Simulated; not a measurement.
# Pt4Cr2Ca4, HSE06: a self-consistent calculation at fixed positions

Program: an electronic-structure code (development build), plane waves with its own PAW datasets. The cell is a known structure type with other elements put in, at an estimated volume. It was generated, and needn't be a real material.

## Input

Lengths are in Å, energies in eV and positions fractional. Keys for the starting density, mixing and convergence are left out.

```yaml
crystal:
  lattice:
    - [4.802556, 2.812317, 0.0]
    - [4.802556, -2.812317, 0.0]
    - [1.560341, 0.0, -7.411406]
  atoms:
    - { symbol: Pt, position: [0.26294, 0.99504, 0.99585] }
    - { symbol: Pt, position: [0.00496, 0.73706, 0.50415] }
    - { symbol: Pt, position: [0.73706, 0.00496, 0.00415] }
    - { symbol: Pt, position: [0.99504, 0.26294, 0.49585] }
    - { symbol: Cr, position: [0.1086, 0.8914, 0.75] }
    - { symbol: Cr, position: [0.8914, 0.1086, 0.25] }
    - { symbol: Ca, position: [0.48166, 0.21886, 0.64868] }
    - { symbol: Ca, position: [0.78114, 0.51834, 0.85132] }
    - { symbol: Ca, position: [0.51834, 0.78114, 0.35132] }
    - { symbol: Ca, position: [0.21886, 0.48166, 0.14868] }
kpoints:
  mp_grid: { grid: [2, 2, 2], shift: [0, 0, 0] }
magnetization:
  spin_polarized: false
scf:
  occupations: { method: gaussian, width: 0.1686 }
hamiltonian:
  pseudopotentials: { kind: paw }
  xc: hse06
basis:
  ecutwfc: 420
```

## Result

The hybrid ran on the mesh above. Its free energy and density were then corrected to a 4×4×3 mesh, by adding the change that a PBE run showed between the two meshes.

- Free energy: -64125.8621 eV per cell, -6412.5862 eV per atom (its zero depends on the PAW datasets)
- Valence electrons: 140
- k-points at the start of the run: 6
- Spin: not polarised

Electrons near each atom are the smooth valence density's integral over a sphere (radii in Å: Pt 1.40, Cr 1.40, Ca 1.40). The spheres may overlap, only waves up to 11 Å⁻¹ are summed, and the values aren't ionic charges.

| Atom | Electrons |
|---|---|
| Pt 1 | 17.20 |
| Pt 2 | 17.20 |
| Pt 3 | 17.20 |
| Pt 4 | 17.20 |
| Cr 5 | 13.59 |
| Cr 6 | 13.59 |
| Ca 7 | 8.53 |
| Ca 8 | 8.53 |
| Ca 9 | 8.53 |
| Ca 10 | 8.53 |

Long-wave Fourier components of the smooth valence density, as its integral over the cell times exp(-iG·r), in electrons:

| h k l | d, Å | Re | Im |
|---|---|---|---|
| 0 1 0 | 4.826 | 33.2 | 0.00 |
| 1 0 0 | 4.826 | 33.2 | 0.00 |
| 1 1 0 | 4.699 | 11.2 | 0.00 |
| 0 1 1 | 4.255 | 15.1 | 0.00 |
| 1 0 1 | 4.255 | -15.1 | 0.00 |
| 0 1 -1 | 3.862 | 24.0 | 0.00 |
| 1 0 -1 | 3.862 | -24.0 | 0.00 |
| 0 0 2 | 3.706 | 22.3 | 0.00 |
| 1 1 2 | 3.254 | 4.46 | 0.00 |
| 0 1 2 | 3.102 | -2.62 | 0.00 |
| 1 0 2 | 3.102 | -2.62 | 0.00 |
| 1 -1 0 | 2.812 | -2.55 | 0.00 |
| 0 1 -2 | 2.800 | 17.3 | 0.00 |
| 1 0 -2 | 2.800 | 17.3 | 0.00 |

This state isn't known to be the ground state.
